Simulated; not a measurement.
# Ti2C2O6, a composed functional: a self-consistent calculation at fixed positions

Program: an electronic-structure code (development build), plane waves with its own PAW datasets. The cell is a known structure type with other elements put in, at an estimated volume. It was generated, and needn't be a real material.

## Input

Lengths are in Å, energies in eV and positions fractional. Keys for the starting density, mixing and convergence are left out.

```yaml
crystal:
  lattice:
    - [4.7596792, 0.0, 0.0]
    - [-2.3798396, 4.12200454, 0.0]
    - [0.0, -2.74799941, 5.19944839]
  atoms:
    - { symbol: Ti, position: [0.0, 0.0, 0.0] }
    - { symbol: Ti, position: [0.5, 0.0, 0.5] }
    - { symbol: C, position: [0.25, 0.5, 0.75] }
    - { symbol: C, position: [0.75, 0.5, 0.25] }
    - { symbol: O, position: [0.5195, 0.5, 0.75] }
    - { symbol: O, position: [0.25, 0.7695, 0.75] }
    - { symbol: O, position: [0.9805, 0.2305, 0.75] }
    - { symbol: O, position: [0.4805, 0.5, 0.25] }
    - { symbol: O, position: [0.75, 0.2305, 0.25] }
    - { symbol: O, position: [0.0195, 0.7695, 0.25] }
kpoints:
  mp_grid: { grid: [5, 5, 4], shift: [0.0, 0.5, 0.5] }
magnetization:
  spin_polarized: false
scf:
  occupations: { method: cold, width: 0.2815 }
  lower_state_search: "off"
hamiltonian:
  pseudopotentials: { kind: paw }
  xc: { exchange: rpw86, correlation: pbe }
basis:
  ecutwfc: 420
```

## Result

- Free energy: -8990.0807 eV per cell, -899.0081 eV per atom (its zero depends on the PAW datasets)
- Energy extrapolated to zero smearing: -8990.0035 eV per cell
- Valence electrons: 68
- k-points at the start of the run: 30
- Spin: not polarised

Electrons near each atom are the smooth valence density's integral over a sphere (radii in Å: Ti 1.40, C 1.06, O 0.95). The spheres may overlap, only waves up to 11 Å⁻¹ are summed, and the values aren't ionic charges.

| Atom | Electrons |
|---|---|
| Ti 1 | 10.93 |
| Ti 2 | 10.93 |
| C 3 | 6.03 |
| C 4 | 6.03 |
| O 5 | 6.00 |
| O 6 | 6.00 |
| O 7 | 6.00 |
| O 8 | 6.00 |
| O 9 | 6.00 |
| O 10 | 6.00 |

Long-wave Fourier components of the smooth valence density, as its integral over the cell times exp(-iG·r), in electrons:

| h k l | d, Å | Re | Im |
|---|---|---|---|
| 0 1 0 | 3.644 | 4.32 | 0.00 |
| 1 0 -1 | 3.644 | 4.32 | 0.00 |
| 1 -1 1 | 3.644 | 4.32 | 0.00 |
| 0 1 -2 | 2.833 | 24.3 | 0.00 |
| 1 0 1 | 2.833 | 24.3 | 0.00 |
| 1 -1 -1 | 2.833 | 24.3 | 0.00 |
| 0 0 2 | 2.600 | -14.5 | 0.00 |
| 1 1 -1 | 2.380 | 5.85 | 0.00 |
| 1 -2 1 | 2.380 | 5.85 | 0.00 |
| 2 -1 0 | 2.380 | 5.85 | 0.00 |
| 1 1 0 | 2.164 | 15.0 | 0.00 |
| 1 1 -2 | 2.164 | -15.0 | 0.00 |
| 1 -2 0 | 2.164 | -15.0 | 0.00 |
| 1 -2 2 | 2.164 | 15.0 | 0.00 |

This state isn't known to be the ground state.
